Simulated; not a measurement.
# Cl6C2H2, revPBE: a self-consistent calculation at fixed positions

Program: an electronic-structure code (development build), plane waves with its own PAW datasets. The cell is a known structure type with other elements put in, at an estimated volume. It was generated, and needn't be a real material.

## Input

Lengths are in Å, energies in eV and positions fractional. Keys for the starting density, mixing and convergence are left out.

```yaml
crystal:
  lattice:
    - [2.987987, 5.175343, 0.0]
    - [-2.987987, 5.175343, 0.0]
    - [0.0, 0.0, 6.885284]
  atoms:
    - { symbol: Cl, position: [0.69118, 0.94259, 0.0] }
    - { symbol: Cl, position: [0.05741, 0.63377, 0.5] }
    - { symbol: Cl, position: [0.36623, 0.69118, 0.0] }
    - { symbol: Cl, position: [0.30882, 0.05741, 0.5] }
    - { symbol: Cl, position: [0.94259, 0.36623, 0.0] }
    - { symbol: Cl, position: [0.63377, 0.30882, 0.5] }
    - { symbol: C, position: [0.6667, 0.6666, 0.084] }
    - { symbol: C, position: [0.3334, 0.3333, 0.584] }
    - { symbol: H, position: [0.6667, 0.6666, 0.232] }
    - { symbol: H, position: [0.3334, 0.3333, 0.732] }
kpoints:
  mp_grid: { grid: [4, 4, 3], shift: [0.0, 0.0, 0.0] }
magnetization:
  spin_polarized: false
scf:
  occupations: { method: fermi_dirac }
  lower_state_search: "off"
hamiltonian:
  pseudopotentials: { kind: paw }
  xc: revpbe
basis:
  ecutwfc: 420
```

## Result

- Free energy: -7030.6661 eV per cell, -703.0666 eV per atom (its zero depends on the PAW datasets)
- Energy extrapolated to zero smearing: -7030.6661 eV per cell
- Valence electrons: 52
- k-points at the start of the run: 26
- Spin: not polarised

Electrons near each atom are the smooth valence density's integral over a sphere (radii in Å: Cl 1.28, C 1.06, H 0.66). The spheres may overlap, only waves up to 11 Å⁻¹ are summed, and the values aren't ionic charges.

| Atom | Electrons |
|---|---|
| Cl 1 | 6.29 |
| Cl 2 | 6.29 |
| Cl 3 | 6.29 |
| Cl 4 | 6.29 |
| Cl 5 | 6.29 |
| Cl 6 | 6.29 |
| C 7 | 4.18 |
| C 8 | 4.18 |
| H 9 | 0.97 |
| H 10 | 0.97 |

Long-wave Fourier components of the smooth valence density, as its integral over the cell times exp(-iG·r), in electrons:

| h k l | d, Å | Re | Im |
|---|---|---|---|
| 0 1 0 | 5.175 | -5.00 | 0.00 |
| 1 0 0 | 5.175 | -5.00 | 0.00 |
| 1 1 0 | 5.175 | -5.00 | 0.00 |
| 0 1 1 | 4.137 | 3.66 | 9.57 |
| 0 1 -1 | 4.137 | -3.66 | 9.56 |
| 1 0 1 | 4.137 | 3.66 | 9.56 |
| 1 0 -1 | 4.137 | -3.66 | 9.57 |
| 1 1 1 | 4.137 | -3.66 | -9.57 |
| 1 1 -1 | 4.137 | 3.66 | -9.57 |
| 0 0 2 | 3.443 | 25.3 | -4.92 |
| 1 -1 0 | 2.988 | -3.78 | 0.00 |
| 1 2 0 | 2.988 | -3.78 | 0.00 |
| 2 1 0 | 2.988 | -3.78 | 0.00 |
| 0 1 2 | 2.866 | -1.03 | 1.88 |

This state isn't known to be the ground state.
